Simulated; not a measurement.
# Mn2Bi2, LDA: a self-consistent calculation at fixed positions

Program: an electronic-structure code (development build), plane waves with its own PAW datasets. The cell is a known structure type with other elements put in, at an estimated volume, with no exact symmetry. It was generated, and needn't be a real material.

## Input

Lengths are in Å, energies in eV and positions fractional. Keys for the starting density, mixing and convergence are left out.

```yaml
crystal:
  lattice:
    - [4.2635, -0.010378, 0.073938]
    - [-2.140738, 3.824572, -0.034461]
    - [0.105233, 0.004121, 6.285735]
  atoms:
    - { symbol: Mn, position: [0.912022, 0.954033, 0.999973], spin: 3.68, spin_axis: [0.0, 0.0, 1.0] }
    - { symbol: Mn, position: [0.961478, 0.998951, 0.493117], spin: 3.68, spin_axis: [1.0, 0.0, 0.0] }
    - { symbol: Bi, position: [0.313378, 0.713647, 0.255071] }
    - { symbol: Bi, position: [0.707734, 0.344947, 0.743346] }
kpoints:
  mp_grid: { grid: [5, 5, 3], shift: [0.0, 0.0, 0.5] }
magnetization:
  noncollinear: true
  spin_orbit: false
scf:
  occupations: { method: fermi_dirac, width: 0.0689 }
hamiltonian:
  pseudopotentials: { kind: paw }
  xc: lda
basis:
  ecutwfc: 420
```

## Result

The moments were held by a constraint that the input above leaves out: spin_locking {"lock_directions": true}.

- Free energy: -31851.5008 eV per cell, -7962.8752 eV per atom (its zero depends on the PAW datasets)
- Energy extrapolated to zero smearing: -31851.4782 eV per cell
- Valence electrons: 60
- k-points at the start of the run: 38
- Spin: spinor wavefunctions
- Total spin moment of the cell: about (3.6, 0.0, 3.7) μB

Electrons near each atom are the smooth valence density's integral over a sphere (radii in Å: Mn 1.40, Bi 1.40). The spheres may overlap, only waves up to 11 Å⁻¹ are summed, and the values aren't ionic charges. The spin moments are the program's own, under a smooth weight round each atom that overlaps its neighbours', so an atom can show some of a neighbour's spin and they needn't add up to the total.

| Atom | Electrons | Spin moment (x, y, z), μB |
|---|---|---|
| Mn 1 | 14.05 | 0.01, 0.00, 3.42 |
| Mn 2 | 14.08 | 3.37, 0.00, 0.01 |
| Bi 3 | 12.92 | -0.03, 0.00, -0.03 |
| Bi 4 | 12.90 | -0.03, 0.00, -0.03 |

Long-wave Fourier components of the smooth valence density, as the integral over the cell of the density times exp(-iG·r), in electrons:

| h k l | d, Å | Re | Im |
|---|---|---|---|
| 0 0 1 | 6.283 | -0.93 | -0.59 |
| 0 1 0 | 3.819 | 15.2 | 4.87 |
| 1 -1 0 | 3.729 | 8.34 | 4.07 |
| 1 0 0 | 3.714 | 14.8 | 9.30 |
| 0 1 1 | 3.266 | 15.3 | -0.28 |
| 0 1 -1 | 3.262 | -15.7 | 6.41 |
| 1 -1 1 | 3.249 | 12.0 | 1.32 |
| 1 0 1 | 3.241 | -17.1 | 3.62 |
| 1 -1 -1 | 3.167 | -10.9 | -0.47 |
| 1 0 -1 | 3.155 | 14.4 | 2.38 |
| 0 0 2 | 3.142 | 4.63 | 0.76 |
| 1 -1 2 | 2.438 | 25.3 | 6.23 |
| 1 0 2 | 2.435 | 20.8 | 7.38 |
| 0 1 2 | 2.428 | 21.4 | 2.68 |
